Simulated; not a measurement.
# HoSrFe2O5, revPBE: a self-consistent calculation at fixed positions

Program: an electronic-structure code (development build), plane waves with its own PAW datasets. The cell is a known structure type with other elements put in, then strained and with its atoms displaced. It was generated, and needn't be a real material.

## Input

Lengths are in Å, energies in eV and positions fractional. Keys for the starting density, mixing and convergence are left out.

```yaml
crystal:
  lattice:
    - [3.836289, 0.006218, -0.027849]
    - [0.006195, 3.860732, -0.030019]
    - [-0.053547, -0.057929, 7.349952]
  atoms:
    - { symbol: Ho, position: [0.007204, 0.99189, 0.493757] }
    - { symbol: Sr, position: [0.988265, 0.008099, 0.996814] }
    - { symbol: Fe, position: [0.508645, 0.495287, 0.254925] }
    - { symbol: Fe, position: [0.50077, 0.502726, 0.736468] }
    - { symbol: O, position: [0.488448, 0.499555, 0.992939] }
    - { symbol: O, position: [0.492148, 0.993339, 0.314823] }
    - { symbol: O, position: [0.50002, 0.995844, 0.686946] }
    - { symbol: O, position: [0.996976, 0.513712, 0.311714] }
    - { symbol: O, position: [0.01621, 0.499339, 0.684636] }
kpoints:
  mp_grid: { grid: [5, 5, 3], shift: [0.0, 0.5, 0.0] }
magnetization:
  spin_polarized: false
scf:
  occupations: { method: gaussian, width: 0.1304 }
  lower_state_search: "off"
hamiltonian:
  pseudopotentials: { kind: paw }
  xc: revpbe
basis:
  ecutwfc: 420
```

## Result

- Free energy: -26689.7676 eV per cell, -2965.5297 eV per atom (its zero depends on the PAW datasets)
- Energy extrapolated to zero smearing: -26689.6472 eV per cell
- Valence electrons: 93
- k-points at the start of the run: 38
- Spin: not polarised

Electrons near each atom are the smooth valence density's integral over a sphere (radii in Å: Ho 1.40, Sr 1.40, Fe 1.40, O 0.95). The spheres may overlap, only waves up to 11 Å⁻¹ are summed, and the values aren't ionic charges.

| Atom | Electrons |
|---|---|
| Ho 1 | 19.12 |
| Sr 2 | 8.00 |
| Fe 3 | 16.34 |
| Fe 4 | 16.46 |
| O 5 | 5.68 |
| O 6 | 5.69 |
| O 7 | 5.68 |
| O 8 | 5.70 |
| O 9 | 5.69 |

Long-wave Fourier components of the smooth valence density, as its integral over the cell times exp(-iG·r), in electrons:

| h k l | d, Å | Re | Im |
|---|---|---|---|
| 0 0 1 | 7.349 | -15.7 | -0.40 |
| 0 1 0 | 3.860 | -8.97 | 1.08 |
| 1 0 0 | 3.836 | -9.01 | -0.55 |
| 0 0 2 | 3.674 | -12.8 | 0.45 |
| 0 1 -1 | 3.440 | -12.9 | -0.74 |
| 1 0 -1 | 3.421 | -13.8 | 1.69 |
| 0 1 1 | 3.396 | -12.9 | -1.90 |
| 1 0 1 | 3.381 | -11.9 | 0.20 |
| 1 1 0 | 2.725 | 25.6 | 0.18 |
| 1 -1 0 | 2.717 | 25.4 | -1.11 |
| 0 1 -2 | 2.683 | 33.7 | -2.01 |
| 1 0 -2 | 2.673 | 33.5 | -2.56 |
| 0 1 2 | 2.641 | 32.7 | 2.21 |
| 1 0 2 | 2.634 | 32.8 | 0.89 |

This state isn't known to be the ground state.
